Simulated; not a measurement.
# Sn12Li12, r2SCAN: a self-consistent calculation at fixed positions

Program: an electronic-structure code (development build), plane waves with its own PAW datasets. The cell is a crystal's, with a point defect. It was generated, and needn't be a real material.

## Input

Lengths are in Å, energies in eV and positions fractional. Keys for the starting density, mixing and convergence are left out.

```yaml
crystal:
  lattice:
    - [6.979981, 0.105333, -7.200811]
    - [0.11881, 6.104246, 0.023297]
    - [3.19793, 0.087827, 7.223628]
  atoms:
    - { symbol: Sn, position: [0.475478, 0.283424, 0.793541] }
    - { symbol: Li, position: [0.479334, 0.783855, 0.828648] }
    - { symbol: Li, position: [0.956225, 0.247411, 0.282516] }
    - { symbol: Li, position: [0.951327, 0.780591, 0.282246] }
    - { symbol: Li, position: [0.049324, 0.257324, 0.722666] }
    - { symbol: Li, position: [0.052821, 0.770603, 0.662976] }
    - { symbol: Li, position: [0.550295, 0.27693, 0.185803] }
    - { symbol: Li, position: [0.543964, 0.702436, 0.217779] }
    - { symbol: Sn, position: [0.278661, 0.003764, 0.951142] }
    - { symbol: Li, position: [0.284646, 0.498326, 0.929911] }
    - { symbol: Sn, position: [0.768593, 0.959863, 0.401146] }
    - { symbol: Sn, position: [0.792309, 0.540913, 0.43872] }
    - { symbol: Sn, position: [0.178735, 0.983117, 0.526499] }
    - { symbol: Sn, position: [0.223073, 0.531573, 0.558506] }
    - { symbol: Sn, position: [0.720051, 0.958125, 0.050739] }
    - { symbol: Sn, position: [0.710296, 0.511907, 0.008849] }
    - { symbol: Li, position: [0.258385, 0.248586, 0.211217] }
    - { symbol: Li, position: [0.255991, 0.760474, 0.275765] }
    - { symbol: Li, position: [0.778507, 0.231143, 0.784825] }
    - { symbol: Li, position: [0.735119, 0.769541, 0.706605] }
    - { symbol: Sn, position: [0.011165, 0.018571, 0.993591] }
    - { symbol: Sn, position: [0.003525, 0.491882, 0.004558] }
    - { symbol: Sn, position: [0.532954, 0.045655, 0.50808] }
    - { symbol: Sn, position: [0.483538, 0.528706, 0.488533] }
kpoints:
  mp_grid: { grid: [2, 3, 3], shift: [0.0, 0.5, 0.5] }
magnetization:
  spin_polarized: false
scf:
  occupations: { method: fermi_dirac }
  lower_state_search: "off"
hamiltonian:
  pseudopotentials: { kind: paw }
  xc: r2scan
basis:
  ecutwfc: 500
```

## Result

- Free energy: -74926.8075 eV per cell, -3121.9503 eV per atom (its zero depends on the PAW datasets)
- Energy extrapolated to zero smearing: -74926.6774 eV per cell
- Valence electrons: 204
- k-points at the start of the run: 10
- Spin: not polarised

Electrons near each atom are the smooth valence density's integral over a sphere (radii in Å: Sn 1.40, Li 1.40). The spheres may overlap, only waves up to 11 Å⁻¹ are summed, and the values aren't ionic charges.

| Atom | Electrons |
|---|---|
| Sn 1 | 12.39 |
| Li 2 | 2.78 |
| Li 3 | 2.72 |
| Li 4 | 3.02 |
| Li 5 | 2.75 |
| Li 6 | 2.98 |
| Li 7 | 2.71 |
| Li 8 | 2.90 |
| Sn 9 | 12.34 |
| Li 10 | 2.71 |
| Sn 11 | 12.58 |
| Sn 12 | 12.42 |
| Sn 13 | 12.37 |
| Sn 14 | 12.41 |
| Sn 15 | 12.50 |
| Sn 16 | 12.44 |
| Li 17 | 2.73 |
| Li 18 | 2.79 |
| Li 19 | 2.83 |
| Li 20 | 2.83 |
| Sn 21 | 12.37 |
| Sn 22 | 12.31 |
| Sn 23 | 12.34 |
| Sn 24 | 12.38 |

Long-wave Fourier components of the smooth valence density, as the integral over the cell of the density times exp(-iG·r), in electrons:

| h k l | d, Å | Re | Im |
|---|---|---|---|
| 1 0 0 | 9.294 | -5.83 | 10.0 |
| 0 0 1 | 7.321 | -3.71 | 3.73 |
| 1 0 -1 | 7.216 | -2.20 | 17.6 |
| 0 1 0 | 6.101 | 7.36 | 0.79 |
| 1 1 0 | 5.177 | -2.34 | 3.80 |
| 1 -1 0 | 5.027 | 11.3 | -12.9 |
| 1 0 1 | 4.923 | 40.1 | -0.89 |
| 2 0 -1 | 4.828 | 4.37 | -11.2 |
| 0 1 1 | 4.764 | 19.1 | -13.9 |
| 1 -1 -1 | 4.676 | -10.4 | -5.58 |
| 2 0 0 | 4.647 | -11.8 | -10.7 |
| 1 1 -1 | 4.642 | -1.66 | -19.1 |
| 0 1 -1 | 4.613 | -4.52 | -7.22 |
| 1 0 -2 | 3.948 | 19.2 | 8.03 |

This state isn't known to be the ground state.
